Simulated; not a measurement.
# Na2Be2As2C2Cl2O4Cd2, a composed functional: a self-consistent calculation at fixed positions

Program: an electronic-structure code (development build), plane waves with its own PAW datasets. The cell is a stack of two films. It was generated, and needn't be a real material.

## Input

Lengths are in Å, energies in eV and positions fractional. Keys for the starting density, mixing and convergence are left out.

```yaml
crystal:
  lattice:
    - [3.869423, -0.013756, -0.05559]
    - [0.323027, -9.126552, 0.246134]
    - [-0.113037, -0.221753, 8.015594]
  atoms:
    - { symbol: Na, position: [0.900234, 0.500765, 0.206566] }
    - { symbol: Na, position: [0.907057, 0.006807, 0.201476] }
    - { symbol: Be, position: [0.399, 0.259278, 0.071659] }
    - { symbol: Be, position: [0.425214, 0.753756, 0.331407] }
    - { symbol: As, position: [0.394508, 0.778268, 0.058442] }
    - { symbol: As, position: [0.411951, 0.251894, 0.320841] }
    - { symbol: C, position: [0.055809, 0.053049, 0.886984] }
    - { symbol: C, position: [0.794523, 0.027754, 0.522581] }
    - { symbol: Cl, position: [0.726335, 0.423171, 0.836472] }
    - { symbol: Cl, position: [0.176133, 0.649011, 0.567162] }
    - { symbol: O, position: [0.252161, 0.16014, 0.869005] }
    - { symbol: O, position: [0.109324, 0.941056, 0.813519] }
    - { symbol: O, position: [0.654031, 0.902957, 0.529514] }
    - { symbol: O, position: [0.779434, 0.13146, 0.601168] }
    - { symbol: Cd, position: [0.204655, 0.305195, 0.576354] }
    - { symbol: Cd, position: [0.715472, 0.767633, 0.820044] }
kpoints:
  mp_grid: { grid: [5, 2, 3], shift: [0.5, 0.5, 0.5] }
magnetization:
  spin_polarized: false
scf:
  occupations: { method: fermi_dirac }
  lower_state_search: "off"
hamiltonian:
  pseudopotentials: { kind: paw }
  xc: { exchange: r2scan, correlation: pbe }
basis:
  ecutwfc: 500
```

## Result

- Free energy: -34368.3171 eV per cell, -2148.0198 eV per atom (its zero depends on the PAW datasets)
- Energy extrapolated to zero smearing: -34368.2301 eV per cell
- Valence electrons: 138
- k-points at the start of the run: 15
- Spin: not polarised

Electrons near each atom are the smooth valence density's integral over a sphere (radii in Å: Na 1.40, Be 1.31, As 1.40, C 1.06, Cl 1.28, O 0.95, Cd 1.40). The spheres may overlap, only waves up to 11 Å⁻¹ are summed, and the values aren't ionic charges.

| Atom | Electrons |
|---|---|
| Na 1 | 8.21 |
| Na 2 | 8.30 |
| Be 3 | 1.69 |
| Be 4 | 1.42 |
| As 5 | 14.23 |
| As 6 | 14.41 |
| C 7 | 5.42 |
| C 8 | 5.55 |
| Cl 9 | 6.19 |
| Cl 10 | 6.21 |
| O 11 | 5.96 |
| O 12 | 6.06 |
| O 13 | 5.89 |
| O 14 | 6.11 |
| Cd 15 | 18.63 |
| Cd 16 | 18.66 |

Long-wave Fourier components of the smooth valence density, as its integral over the cell times exp(-iG·r), in electrons:

| h k l | d, Å | Re | Im |
|---|---|---|---|
| 0 1 0 | 9.115 | 12.7 | -2.96 |
| 0 0 1 | 8.004 | -3.35 | 14.3 |
| 0 1 1 | 6.186 | -5.96 | 35.5 |
| 0 1 -1 | 5.856 | 15.5 | 25.2 |
| 0 2 0 | 4.557 | -30.0 | 13.1 |
| 0 2 1 | 4.058 | -1.36 | -12.4 |
| 0 0 2 | 4.002 | -5.81 | -2.80 |
| 0 2 -1 | 3.870 | 7.61 | 11.4 |
| 1 0 0 | 3.865 | -0.98 | -2.59 |
| 0 1 2 | 3.741 | 0.13 | 6.08 |
| 1 1 0 | 3.611 | -22.2 | -0.24 |
| 0 1 -2 | 3.592 | 4.06 | -4.22 |
| 1 0 -1 | 3.523 | 2.48 | 1.95 |
| 1 -1 0 | 3.508 | 24.5 | 12.6 |

This state isn't known to be the ground state.
